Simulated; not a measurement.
# NiThSn, r2SCAN: a self-consistent calculation at fixed positions

Program: an electronic-structure code (development build), plane waves with its own PAW datasets. The cell is a known structure type with other elements put in, then strained and with its atoms displaced. It was generated, and needn't be a real material.

## Input

Lengths are in Å, energies in eV and positions fractional. Keys for the starting density, mixing and convergence are left out.

```yaml
crystal:
  lattice:
    - [0.001373, 3.273845, 3.272608]
    - [3.271484, 0.000524, 3.273457]
    - [3.271835, 3.275045, 0.000172]
  atoms:
    - { symbol: Ni, position: [0.498138, 0.469045, 0.519235] }
    - { symbol: Th, position: [0.22351, 0.252881, 0.274085] }
    - { symbol: Sn, position: [0.012854, 0.999027, 0.977483] }
kpoints:
  mp_grid: { grid: [5, 5, 5], shift: [0.0, 0.0, 0.0] }
magnetization:
  spin_polarized: false
scf:
  occupations: { method: methfessel_paxton, width: 0.0784 }
  lower_state_search: "off"
hamiltonian:
  pseudopotentials: { kind: paw }
  xc: r2scan
basis:
  ecutwfc: 500
```

## Result

- Free energy: -25126.4326 eV per cell, -8375.4775 eV per atom (its zero depends on the PAW datasets)
- Energy extrapolated to zero smearing: -25126.4324 eV per cell
- Valence electrons: 44
- k-points at the start of the run: 63
- Spin: not polarised

Electrons near each atom are the smooth valence density's integral over a sphere (radii in Å: Ni 1.38, Th 1.40, Sn 1.40). The spheres may overlap, only waves up to 11 Å⁻¹ are summed, and the values aren't ionic charges.

| Atom | Electrons |
|---|---|
| Ni 1 | 17.60 |
| Th 2 | 8.83 |
| Sn 3 | 12.62 |

Long-wave Fourier components of the smooth valence density, as its integral over the cell times exp(-iG·r), in electrons:

| h k l | d, Å | Re | Im |
|---|---|---|---|
| 1 1 1 | 3.780 | -5.23 | 4.97 |
| 0 0 1 | 3.780 | -6.13 | -2.35 |
| 0 1 0 | 3.779 | -5.10 | -8.45 |
| 1 0 0 | 3.778 | -4.37 | -6.48 |
| 1 0 1 | 3.274 | 18.4 | -1.09 |
| 1 1 0 | 3.273 | 18.2 | 1.57 |
| 0 1 1 | 3.271 | 18.4 | 3.14 |
| 0 1 -1 | 2.315 | 19.2 | 3.05 |
| 1 1 2 | 2.315 | 19.7 | 0.60 |
| 2 1 1 | 2.314 | 19.8 | 1.35 |
| 1 2 1 | 2.314 | 19.4 | 3.66 |
| 1 -1 0 | 2.313 | 19.7 | -2.33 |
| 1 0 -1 | 2.313 | 19.5 | 0.74 |
| 1 0 2 | 1.974 | -5.04 | 4.26 |

This state isn't known to be the ground state.
